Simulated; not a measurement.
# W4Se8Ga, a composed functional: a self-consistent calculation at fixed positions

Program: an electronic-structure code (development build), plane waves with its own PAW datasets. The cell is a known structure type with other elements put in, at an estimated volume. It was generated, and needn't be a real material.

## Input

Lengths are in Å, energies in eV and positions fractional. Keys for the starting density, mixing and convergence are left out.

```yaml
crystal:
  lattice:
    - [3.624256, 2.092467, 5.833195]
    - [-3.624256, 2.092467, 5.833195]
    - [0.0, -4.184925, 5.833195]
  atoms:
    - { symbol: W, position: [0.402, 0.402, 0.402] }
    - { symbol: W, position: [0.3971, 0.8064, 0.3971] }
    - { symbol: W, position: [0.3971, 0.3971, 0.8064] }
    - { symbol: W, position: [0.8064, 0.3971, 0.3971] }
    - { symbol: Se, position: [0.6355, 0.6355, 0.6355] }
    - { symbol: Se, position: [0.6394, 0.0905, 0.6394] }
    - { symbol: Se, position: [0.6394, 0.6394, 0.0905] }
    - { symbol: Se, position: [0.0905, 0.6394, 0.6394] }
    - { symbol: Se, position: [0.1369, 0.1369, 0.1369] }
    - { symbol: Se, position: [0.1383, 0.591, 0.1383] }
    - { symbol: Se, position: [0.1383, 0.1383, 0.591] }
    - { symbol: Se, position: [0.591, 0.1383, 0.1383] }
    - { symbol: Ga, position: [0.0, 0.0, 0.0] }
kpoints:
  mp_grid: { grid: [3, 3, 3], shift: [0.5, 0.5, 0.5] }
magnetization:
  spin_polarized: false
scf:
  occupations: { method: fermi_dirac }
  lower_state_search: "off"
hamiltonian:
  pseudopotentials: { kind: paw }
  xc:
    exchange: { pbe: { weight: 1.0, kappa: 0.84, mu: 0.2156 } }
    correlation: { pbe: { weight: 1.0, beta: 0.036 } }
basis:
  ecutwfc: 420
```

## Result

- Free energy: -89233.8950 eV per cell, -6864.1458 eV per atom (its zero depends on the PAW datasets)
- Energy extrapolated to zero smearing: -89233.7905 eV per cell
- Valence electrons: 197
- k-points at the start of the run: 6
- Spin: not polarised

Electrons near each atom are the smooth valence density's integral over a sphere (radii in Å: W 1.40, Se 1.40, Ga 1.40). The spheres may overlap, only waves up to 11 Å⁻¹ are summed, and the values aren't ionic charges.

| Atom | Electrons |
|---|---|
| W 1 | 12.62 |
| W 2 | 12.62 |
| W 3 | 12.62 |
| W 4 | 12.62 |
| Se 5 | 15.33 |
| Se 6 | 15.32 |
| Se 7 | 15.32 |
| Se 8 | 15.32 |
| Se 9 | 15.19 |
| Se 10 | 15.16 |
| Se 11 | 15.16 |
| Se 12 | 15.16 |
| Ga 13 | 12.22 |

Long-wave Fourier components of the smooth valence density, as its integral over the cell times exp(-iG·r), in electrons:

| h k l | d, Å | Re | Im |
|---|---|---|---|
| 1 0 0 | 5.909 | -12.5 | -9.69 |
| 0 0 1 | 5.909 | -12.5 | -9.69 |
| 0 1 0 | 5.909 | -12.5 | -9.69 |
| 1 1 1 | 5.833 | -14.0 | 9.95 |
| 1 0 1 | 5.101 | 8.54 | 0.12 |
| 0 1 1 | 5.101 | 8.54 | 0.12 |
| 1 1 0 | 5.101 | 8.54 | 0.12 |
| 1 -1 0 | 3.624 | 14.8 | 0.00 |
| 0 1 -1 | 3.624 | 14.8 | 0.00 |
| 1 0 -1 | 3.624 | 14.8 | 0.00 |
| 1 1 2 | 3.589 | 14.9 | -0.70 |
| 2 1 1 | 3.589 | 14.9 | -0.70 |
| 1 2 1 | 3.589 | 14.9 | -0.70 |
| 1 -1 1 | 3.089 | 15.6 | 10.4 |

This state isn't known to be the ground state.
